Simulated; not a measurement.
# Ta2S4Sn2, PBE: a self-consistent calculation at fixed positions

Program: an electronic-structure code (development build), plane waves with its own PAW datasets. The cell matches entry 1524322 of the Crystallography Open Database, at 1.005 times its volume per atom.

## Input

Lengths are in Å, energies in eV and positions fractional. Keys for the starting density, mixing and convergence are left out.

```yaml
crystal:
  lattice:
    - [1.651797, 2.860994, 0.0]
    - [-1.651797, 2.860994, 0.0]
    - [0.0, 0.0, 17.429513]
  atoms:
    - { symbol: Ta, position: [0.3333, 0.3334, 0.25] }
    - { symbol: Ta, position: [0.6666, 0.6667, 0.75] }
    - { symbol: S, position: [0.0, 0.0, 0.16] }
    - { symbol: S, position: [0.0, 0.0, 0.66] }
    - { symbol: S, position: [0.0, 0.0, 0.34] }
    - { symbol: S, position: [0.0, 0.0, 0.84] }
    - { symbol: Sn, position: [0.0, 0.0, 0.0] }
    - { symbol: Sn, position: [0.0, 0.0, 0.5] }
kpoints:
  mp_grid: { grid: [6, 6, 1], shift: [0.0, 0.0, 0.0] }
magnetization:
  spin_polarized: false
scf:
  occupations: { method: fermi_dirac }
  lower_state_search: "off"
hamiltonian:
  pseudopotentials: { kind: paw }
  xc: pbe
basis:
  ecutwfc: 420
```

## Result

- Free energy: -35528.1651 eV per cell, -4441.0206 eV per atom (its zero depends on the PAW datasets)
- Energy extrapolated to zero smearing: -35528.1211 eV per cell
- Valence electrons: 78
- k-points at the start of the run: 13
- Spin: not polarised

Electrons near each atom are the smooth valence density's integral over a sphere (radii in Å: Ta 1.40, S 1.32, Sn 1.40). The spheres may overlap, only waves up to 11 Å⁻¹ are summed, and the values aren't ionic charges.

| Atom | Electrons |
|---|---|
| Ta 1 | 11.39 |
| Ta 2 | 11.39 |
| S 3 | 5.55 |
| S 4 | 5.55 |
| S 5 | 5.55 |
| S 6 | 5.55 |
| Sn 7 | 12.10 |
| Sn 8 | 12.10 |

Long-wave Fourier components of the smooth valence density, as its integral over the cell times exp(-iG·r), in electrons:

| h k l | d, Å | Re | Im |
|---|---|---|---|
| 0 0 2 | 8.715 | -7.16 | 0.00 |
| 0 0 4 | 4.357 | 28.8 | 0.00 |
| 0 0 6 | 2.905 | 13.1 | 0.00 |
| 0 1 0 | 2.861 | 18.9 | 0.00 |
| 1 0 0 | 2.861 | 18.9 | 0.00 |
| 1 1 0 | 2.861 | 18.9 | 0.00 |
| 0 1 1 | 2.823 | -10.5 | 0.00 |
| 0 1 -1 | 2.823 | 10.5 | 0.00 |
| 1 0 1 | 2.823 | -10.5 | 0.00 |
| 1 0 -1 | 2.823 | 10.5 | 0.00 |
| 1 1 1 | 2.823 | 10.5 | 0.00 |
| 1 1 -1 | 2.823 | -10.5 | 0.00 |
| 0 1 2 | 2.718 | 16.9 | 0.00 |
| 0 1 -2 | 2.718 | 16.9 | 0.00 |

This state isn't known to be the ground state.
